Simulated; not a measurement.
# Mo2N4, a composed functional: a self-consistent calculation at fixed positions

Program: an electronic-structure code (development build), plane waves with its own PAW datasets. The cell is a known structure type with other elements put in, at an estimated volume. It was generated, and needn't be a real material.

## Input

Lengths are in Å, energies in eV and positions fractional. Keys for the starting density, mixing and convergence are left out.

```yaml
crystal:
  lattice:
    - [4.904028, 0.0, 0.0]
    - [0.0, 4.904028, 0.0]
    - [0.0, 0.0, 2.846528]
  atoms:
    - { symbol: Mo, position: [0.0, 0.0, 0.0] }
    - { symbol: Mo, position: [0.5, 0.5, 0.5] }
    - { symbol: "N", position: [0.3018, 0.3018, 0.0] }
    - { symbol: "N", position: [0.1982, 0.8018, 0.5] }
    - { symbol: "N", position: [0.6982, 0.6982, 0.0] }
    - { symbol: "N", position: [0.8018, 0.1982, 0.5] }
kpoints:
  mp_grid: { grid: [2, 2, 4], shift: [0, 0, 0] }
magnetization:
  spin_polarized: false
scf:
  occupations: { method: cold, width: 0.2972 }
hamiltonian:
  pseudopotentials: { kind: paw }
  xc: { preset: r2scan0, exx: 0.181 }
basis:
  ecutwfc: 500
```

## Result

The hybrid ran on the mesh above. Its free energy and density were then corrected to a 4×4×6 mesh, by adding the change that an r2SCAN run showed between the two meshes.

- Free energy: -11470.6736 eV per cell, -1911.7789 eV per atom (its zero depends on the PAW datasets)
- Valence electrons: 48
- k-points at the start of the run: 9
- Spin: not polarised

Electrons near each atom are the smooth valence density's integral over a sphere (radii in Å: Mo 1.40, N 1.02). The spheres may overlap, only waves up to 11 Å⁻¹ are summed, and the values aren't ionic charges.

| Atom | Electrons |
|---|---|
| Mo 1 | 13.30 |
| Mo 2 | 13.30 |
| N 3 | 4.99 |
| N 4 | 4.99 |
| N 5 | 4.99 |
| N 6 | 4.99 |

Long-wave Fourier components of the smooth valence density, as its integral over the cell times exp(-iG·r), in electrons:

| h k l | d, Å | Re | Im |
|---|---|---|---|
| 1 1 0 | 3.468 | 18.6 | 0.00 |
| 1 -1 0 | 3.468 | 18.6 | 0.00 |
| 0 1 1 | 2.462 | 8.23 | 0.00 |
| 0 1 -1 | 2.462 | 8.23 | 0.00 |
| 1 0 1 | 2.462 | 8.23 | 0.00 |
| 1 0 -1 | 2.462 | 8.23 | 0.00 |
| 0 2 0 | 2.452 | 2.95 | 0.00 |
| 2 0 0 | 2.452 | 2.95 | 0.00 |
| 1 1 1 | 2.200 | -8.57 | 0.00 |
| 1 1 -1 | 2.200 | -8.57 | 0.00 |
| 1 -1 1 | 2.200 | 8.57 | 0.00 |
| 1 -1 -1 | 2.200 | 8.57 | 0.00 |
| 1 2 0 | 2.193 | 5.67 | 0.00 |
| 1 -2 0 | 2.193 | -5.67 | 0.00 |

This state isn't known to be the ground state.
